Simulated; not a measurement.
# OH2, r2SCAN: a self-consistent calculation at fixed positions

Program: an electronic-structure code (development build), plane waves with its own PAW datasets. The system is an isolated atom, molecule or cluster in a periodic box.

## Input

Lengths are in Å, energies in eV and positions fractional. Keys for the starting density, mixing and convergence are left out.

```yaml
crystal:
  lattice:
    - [7.444515, 0.0, 0.0]
    - [0.0, 8.117307, 0.0]
    - [0.0, 0.0, 8.680187]
  atoms:
    - { symbol: O, position: [0.504752074, 0.498729185, 0.503685329] }
    - { symbol: H, position: [0.478471981, 0.438814499, 0.589641113] }
    - { symbol: H, position: [0.521528019, 0.561185501, 0.410358887] }
kpoints:
  mp_grid: { grid: [1, 1, 1], shift: [0.0, 0.0, 0.0] }
magnetization:
  spin_polarized: false
scf:
  occupations: { method: fermi_dirac, width: 0.0841 }
  lower_state_search: "off"
hamiltonian:
  pseudopotentials: { kind: paw }
  xc: r2scan
basis:
  ecutwfc: 500
```

## Result

- Free energy: -599.0192 eV per cell, -199.6731 eV per atom (its zero depends on the PAW datasets)
- Energy extrapolated to zero smearing: -599.0192 eV per cell
- Valence electrons: 8
- k-points at the start of the run: 1
- Spin: not polarised

Electrons near each atom are the smooth valence density's integral over a sphere (radii in Å: O 0.95, H 0.66). The spheres may overlap, only waves up to 11 Å⁻¹ are summed, and the values aren't ionic charges.

| Atom | Electrons |
|---|---|
| O 1 | 6.07 |
| H 2 | 1.14 |
| H 3 | 0.99 |

Long-wave Fourier components of the smooth valence density, as its integral over the cell times exp(-iG·r), in electrons:

| h k l | d, Å | Re | Im |
|---|---|---|---|
| 0 0 1 | 8.680 | -7.48 | 0.15 |
| 0 1 0 | 8.117 | -7.49 | -0.05 |
| 1 0 0 | 7.444 | -7.45 | 0.19 |
| 0 1 1 | 5.929 | 7.16 | -0.09 |
| 0 1 -1 | 5.929 | 6.87 | 0.20 |
| 1 0 1 | 5.651 | 7.02 | -0.33 |
| 1 0 -1 | 5.651 | 6.93 | -0.04 |
| 1 1 0 | 5.487 | 6.95 | -0.13 |
| 1 -1 0 | 5.487 | 7.02 | -0.23 |
| 1 1 1 | 4.638 | -6.71 | 0.26 |
| 1 1 -1 | 4.638 | -6.35 | -0.01 |
| 1 -1 1 | 4.638 | -6.49 | 0.36 |
| 1 -1 -1 | 4.638 | -6.68 | 0.08 |
| 0 0 2 | 4.340 | 6.17 | -0.27 |

This state isn't known to be the ground state.
